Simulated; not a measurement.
# Rh4Sb4, r2SCAN: a self-consistent calculation at fixed positions

Program: an electronic-structure code (development build), plane waves with its own PAW datasets. The cell is a known structure type with other elements put in, then strained and with its atoms displaced. It was generated, and needn't be a real material.

## Input

Lengths are in Å, energies in eV and positions fractional. Keys for the starting density, mixing and convergence are left out.

```yaml
crystal:
  lattice:
    - [6.051674, -0.074164, 0.041856]
    - [-0.047243, 3.894328, 0.025266]
    - [0.044686, 0.042345, 6.377787]
  atoms:
    - { symbol: Rh, position: [0.051442, 0.260193, 0.221597] }
    - { symbol: Rh, position: [0.465054, 0.761805, 0.70704] }
    - { symbol: Rh, position: [0.532434, 0.270387, 0.290074] }
    - { symbol: Rh, position: [0.935433, 0.742396, 0.79576] }
    - { symbol: Sb, position: [0.207377, 0.234671, 0.579556] }
    - { symbol: Sb, position: [0.32478, 0.758427, 0.088434] }
    - { symbol: Sb, position: [0.703141, 0.256141, 0.909899] }
    - { symbol: Sb, position: [0.787656, 0.767299, 0.430218] }
kpoints:
  mp_grid: { grid: [3, 5, 3], shift: [0.0, 0.5, 0.0] }
magnetization:
  spin_polarized: false
scf:
  occupations: { method: fermi_dirac, width: 0.0521 }
  lower_state_search: "off"
hamiltonian:
  pseudopotentials: { kind: paw }
  xc: r2scan
basis:
  ecutwfc: 500
```

## Result

- Free energy: -51660.4329 eV per cell, -6457.5541 eV per atom (its zero depends on the PAW datasets)
- Energy extrapolated to zero smearing: -51660.4034 eV per cell
- Valence electrons: 128
- k-points at the start of the run: 23
- Spin: not polarised

Electrons near each atom are the smooth valence density's integral over a sphere (radii in Å: Rh 1.40, Sb 1.40). The spheres may overlap, only waves up to 11 Å⁻¹ are summed, and the values aren't ionic charges.

| Atom | Electrons |
|---|---|
| Rh 1 | 16.39 |
| Rh 2 | 16.52 |
| Rh 3 | 16.52 |
| Rh 4 | 16.51 |
| Sb 5 | 13.30 |
| Sb 6 | 13.27 |
| Sb 7 | 13.35 |
| Sb 8 | 13.30 |

Long-wave Fourier components of the smooth valence density, as its integral over the cell times exp(-iG·r), in electrons:

| h k l | d, Å | Re | Im |
|---|---|---|---|
| 0 0 1 | 6.377 | -2.00 | 0.37 |
| 1 0 0 | 6.050 | -4.44 | 1.86 |
| 1 0 1 | 4.420 | -4.69 | 1.70 |
| 1 0 -1 | 4.358 | 5.58 | 0.41 |
| 0 1 0 | 3.893 | 0.20 | 0.07 |
| 0 1 1 | 3.343 | -28.0 | 2.84 |
| 1 -1 0 | 3.311 | 3.97 | 1.04 |
| 0 1 -1 | 3.303 | 24.3 | -1.19 |
| 1 1 0 | 3.238 | -4.39 | -3.30 |
| 0 0 2 | 3.188 | -20.7 | 1.27 |
| 2 0 0 | 3.025 | 7.57 | 3.44 |
| 1 -1 -1 | 2.943 | -28.3 | 0.29 |
| 1 -1 1 | 2.934 | -24.7 | -1.85 |
| 1 1 1 | 2.909 | 24.9 | -2.79 |

This state isn't known to be the ground state.
